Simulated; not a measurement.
# Fe4Cl4O4, PBE: a self-consistent calculation at fixed positions

Program: an electronic-structure code (development build), plane waves with its own PAW datasets. The cell matches entry 2106381 of the Crystallography Open Database, at 0.968 times its volume per atom.

## Input

Lengths are in Å, energies in eV and positions fractional. Keys for the starting density, mixing and convergence are left out.

```yaml
crystal:
  lattice:
    - [3.73959189, 0.0, 0.0]
    - [0.0, 15.66473491, 0.0]
    - [0.0, 0.0, 3.2667017]
  atoms:
    - { symbol: Fe, position: [0.25, 0.05784, 0.75] }
    - { symbol: Fe, position: [0.25, 0.55784, 0.75] }
    - { symbol: Fe, position: [0.75, 0.44216, 0.25] }
    - { symbol: Fe, position: [0.75, 0.94216, 0.25] }
    - { symbol: Cl, position: [0.25, 0.165015, 0.25] }
    - { symbol: Cl, position: [0.25, 0.665015, 0.25] }
    - { symbol: Cl, position: [0.75, 0.334985, 0.75] }
    - { symbol: Cl, position: [0.75, 0.834985, 0.75] }
    - { symbol: O, position: [0.25, 0.47584, 0.25] }
    - { symbol: O, position: [0.25, 0.97584, 0.25] }
    - { symbol: O, position: [0.75, 0.02416, 0.75] }
    - { symbol: O, position: [0.75, 0.52416, 0.75] }
kpoints:
  mp_grid: { grid: [5, 2, 6], shift: [0.0, 0.5, 0.5] }
magnetization:
  spin_polarized: true
scf:
  occupations: { method: fermi_dirac }
hamiltonian:
  pseudopotentials: { kind: paw }
  xc: pbe
basis:
  ecutwfc: 420
```

## Result

- Free energy: -24511.3023 eV per cell, -2042.6085 eV per atom (its zero depends on the PAW datasets)
- Energy extrapolated to zero smearing: -24511.1626 eV per cell
- Valence electrons: 116
- k-points at the start of the run: 30 (the crystal's symmetry wasn't imposed)
- Spin: collinear
- Total spin moment of the cell: about 0.0 μB

Electrons near each atom are the smooth valence density's integral over a sphere (radii in Å: Fe 1.40, Cl 1.28, O 0.95). The spheres may overlap, only waves up to 11 Å⁻¹ are summed, and the values aren't ionic charges. The spin moments are the program's own, from other spheres that don't overlap.

| Atom | Electrons | Spin moment, μB |
|---|---|---|
| Fe 1 | 15.85 | 3.34 |
| Fe 2 | 15.85 | 3.35 |
| Fe 3 | 15.85 | -3.35 |
| Fe 4 | 15.85 | -3.35 |
| Cl 5 | 6.24 | 0.19 |
| Cl 6 | 6.24 | 0.19 |
| Cl 7 | 6.24 | -0.19 |
| Cl 8 | 6.24 | -0.19 |
| O 9 | 5.71 | -0.03 |
| O 10 | 5.71 | -0.03 |
| O 11 | 5.71 | 0.03 |
| O 12 | 5.71 | 0.03 |

Long-wave Fourier components of the smooth valence density, as its integral over the cell times exp(-iG·r), in electrons:

| h k l | d, Å | Re | Im |
|---|---|---|---|
| 0 2 0 | 7.832 | 54.4 | 0.00 |
| 0 4 0 | 3.916 | 12.4 | 0.00 |
| 1 2 0 | 3.375 | -40.1 | 0.00 |
| 1 -2 0 | 3.375 | 40.1 | 0.00 |
| 0 2 1 | 3.015 | 22.8 | 0.00 |
| 0 2 -1 | 3.015 | -22.8 | 0.00 |
| 1 4 0 | 2.705 | -22.8 | 0.00 |
| 1 -4 0 | 2.705 | 22.8 | 0.00 |
| 0 6 0 | 2.611 | -2.69 | 0.00 |
| 0 4 1 | 2.509 | 57.5 | 0.00 |
| 0 4 -1 | 2.509 | -57.5 | 0.00 |
| 1 0 1 | 2.460 | 14.5 | 0.00 |
| 1 0 -1 | 2.460 | -14.5 | 0.00 |
| 1 2 1 | 2.347 | 18.9 | 0.00 |

This state isn't known to be the ground state.
